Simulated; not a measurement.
# K4Sn4Be2, LDA with spin-orbit coupling: a self-consistent calculation at fixed positions

Program: an electronic-structure code (development build), plane waves with its own PAW datasets. The cell is a known structure type with other elements put in, at an estimated volume. It was generated, and needn't be a real material.

## Input

Lengths are in Å, energies in eV and positions fractional. Keys for the starting density, mixing and convergence are left out.

```yaml
crystal:
  lattice:
    - [6.757085, 0.0, 0.0]
    - [3.378542, -7.091538, 0.0]
    - [0.0, 0.0, -5.876153]
  atoms:
    - { symbol: K, position: [0.40888, 0.18224, 0.75] }
    - { symbol: K, position: [0.59112, 0.81776, 0.25] }
    - { symbol: K, position: [0.79154, 0.41692, 0.75] }
    - { symbol: K, position: [0.20846, 0.58308, 0.25] }
    - { symbol: Sn, position: [0.28591, 0.79504, 0.75] }
    - { symbol: Sn, position: [0.71409, 0.20496, 0.25] }
    - { symbol: Sn, position: [0.08095, 0.20496, 0.25] }
    - { symbol: Sn, position: [0.91905, 0.79504, 0.75] }
    - { symbol: Be, position: [0.0, 0.0, 0.0] }
    - { symbol: Be, position: [0.0, 0.0, 0.5] }
kpoints:
  mp_grid: { grid: [3, 3, 3], shift: [0.0, 0.5, 0.0] }
magnetization:
  noncollinear: true
  spin_orbit: true
scf:
  occupations: { method: gaussian, width: 0.2571 }
hamiltonian:
  pseudopotentials: { kind: paw_fr }
  xc: lda
basis:
  ecutwfc: 420
```

## Result

- Free energy: -29687.3206 eV per cell, -2968.7321 eV per atom (its zero depends on the PAW datasets)
- Energy extrapolated to zero smearing: -29687.3122 eV per cell
- Valence electrons: 96
- k-points at the start of the run: 8
- Spin: spinor wavefunctions, with every site's spin moment under 0.01 μB

Electrons near each atom are the smooth valence density's integral over a sphere (radii in Å: K 1.40, Sn 1.40, Be 1.31). The spheres may overlap, only waves up to 11 Å⁻¹ are summed, and the values aren't ionic charges.

| Atom | Electrons |
|---|---|
| K 1 | 7.84 |
| K 2 | 7.84 |
| K 3 | 7.87 |
| K 4 | 7.87 |
| Sn 5 | 12.56 |
| Sn 6 | 12.56 |
| Sn 7 | 12.56 |
| Sn 8 | 12.56 |
| Be 9 | 1.96 |
| Be 10 | 1.96 |

Long-wave Fourier components of the smooth valence density, as its integral over the cell times exp(-iG·r), in electrons:

| h k l | d, Å | Re | Im |
|---|---|---|---|
| 0 1 0 | 7.091 | 10.3 | 0.00 |
| 1 0 0 | 6.100 | 9.86 | 0.00 |
| 1 1 0 | 6.100 | 9.86 | 0.00 |
| 0 1 1 | 4.525 | -23.0 | 0.00 |
| 0 1 -1 | 4.525 | 23.0 | 0.00 |
| 1 0 1 | 4.232 | 4.61 | 0.00 |
| 1 0 -1 | 4.232 | -4.61 | 0.00 |
| 1 1 1 | 4.232 | -4.61 | 0.00 |
| 1 1 -1 | 4.232 | 4.61 | 0.00 |
| 1 2 0 | 3.874 | -10.7 | 0.00 |
| 1 -1 0 | 3.874 | -10.7 | 0.00 |
| 0 2 0 | 3.546 | -31.8 | 0.00 |
| 2 1 0 | 3.378 | -0.71 | 0.00 |
| 1 2 1 | 3.234 | -31.4 | 0.00 |

This state isn't known to be the ground state.
